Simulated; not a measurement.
# Ir2Cr2Se3, r2SCAN: a self-consistent calculation at fixed positions

Program: an electronic-structure code (development build), plane waves with its own PAW datasets. The cell is a crystal's, with a point defect. It was generated, and needn't be a real material.

## Input

Lengths are in Å, energies in eV and positions fractional. Keys for the starting density, mixing and convergence are left out.

```yaml
crystal:
  lattice:
    - [5.37091, 3.102811, -0.010127]
    - [-1.788176, 3.099126, 0.012657]
    - [-1.81112, 1.047863, 6.913433]
  atoms:
    - { symbol: Ir, position: [0.0729, 0.773932, 0.451246] }
    - { symbol: Ir, position: [0.578862, 0.263878, 0.459689] }
    - { symbol: Cr, position: [0.997861, 0.019066, 0.997763] }
    - { symbol: Cr, position: [0.492302, 0.508949, 0.994954] }
    - { symbol: Se, position: [0.639974, 0.104039, 0.815424] }
    - { symbol: Se, position: [0.362641, 0.895697, 0.199663] }
    - { symbol: Se, position: [0.856658, 0.401652, 0.184368] }
kpoints:
  mp_grid: { grid: [3, 5, 3], shift: [0.5, 0.5, 0.0] }
magnetization:
  spin_polarized: false
scf:
  occupations: { method: fermi_dirac }
  lower_state_search: "off"
hamiltonian:
  pseudopotentials: { kind: paw }
  xc: r2scan
basis:
  ecutwfc: 500
```

## Result

- Free energy: -47089.5070 eV per cell, -6727.0724 eV per atom (its zero depends on the PAW datasets)
- Energy extrapolated to zero smearing: -47089.3069 eV per cell
- Valence electrons: 110
- k-points at the start of the run: 23
- Spin: not polarised

Electrons near each atom are the smooth valence density's integral over a sphere (radii in Å: Ir 1.40, Cr 1.40, Se 1.40). The spheres may overlap, only waves up to 11 Å⁻¹ are summed, and the values aren't ionic charges.

| Atom | Electrons |
|---|---|
| Ir 1 | 15.47 |
| Ir 2 | 15.62 |
| Cr 3 | 13.28 |
| Cr 4 | 13.39 |
| Se 5 | 15.31 |
| Se 6 | 15.19 |
| Se 7 | 15.20 |

Long-wave Fourier components of the smooth valence density, as its integral over the cell times exp(-iG·r), in electrons:

| h k l | d, Å | Re | Im |
|---|---|---|---|
| 0 0 1 | 6.905 | 12.5 | -21.7 |
| 1 0 0 | 6.131 | -9.31 | 11.5 |
| 1 0 -1 | 4.973 | 7.02 | 12.6 |
| 1 0 1 | 4.275 | -12.2 | -3.71 |
| 0 1 1 | 3.470 | 9.81 | 4.28 |
| 0 1 0 | 3.458 | 9.77 | -7.54 |
| 0 0 2 | 3.453 | 13.9 | 5.72 |
| 1 0 -2 | 3.224 | 10.4 | 0.81 |
| 1 -1 -1 | 3.068 | 26.2 | 7.15 |
| 2 0 0 | 3.066 | 24.3 | -4.63 |
| 1 1 0 | 3.064 | 28.6 | 4.77 |
| 2 0 -1 | 2.974 | -19.6 | 20.7 |
| 1 1 1 | 2.974 | -18.0 | -22.1 |
| 1 -1 0 | 2.962 | -19.7 | -19.0 |

This state isn't known to be the ground state.
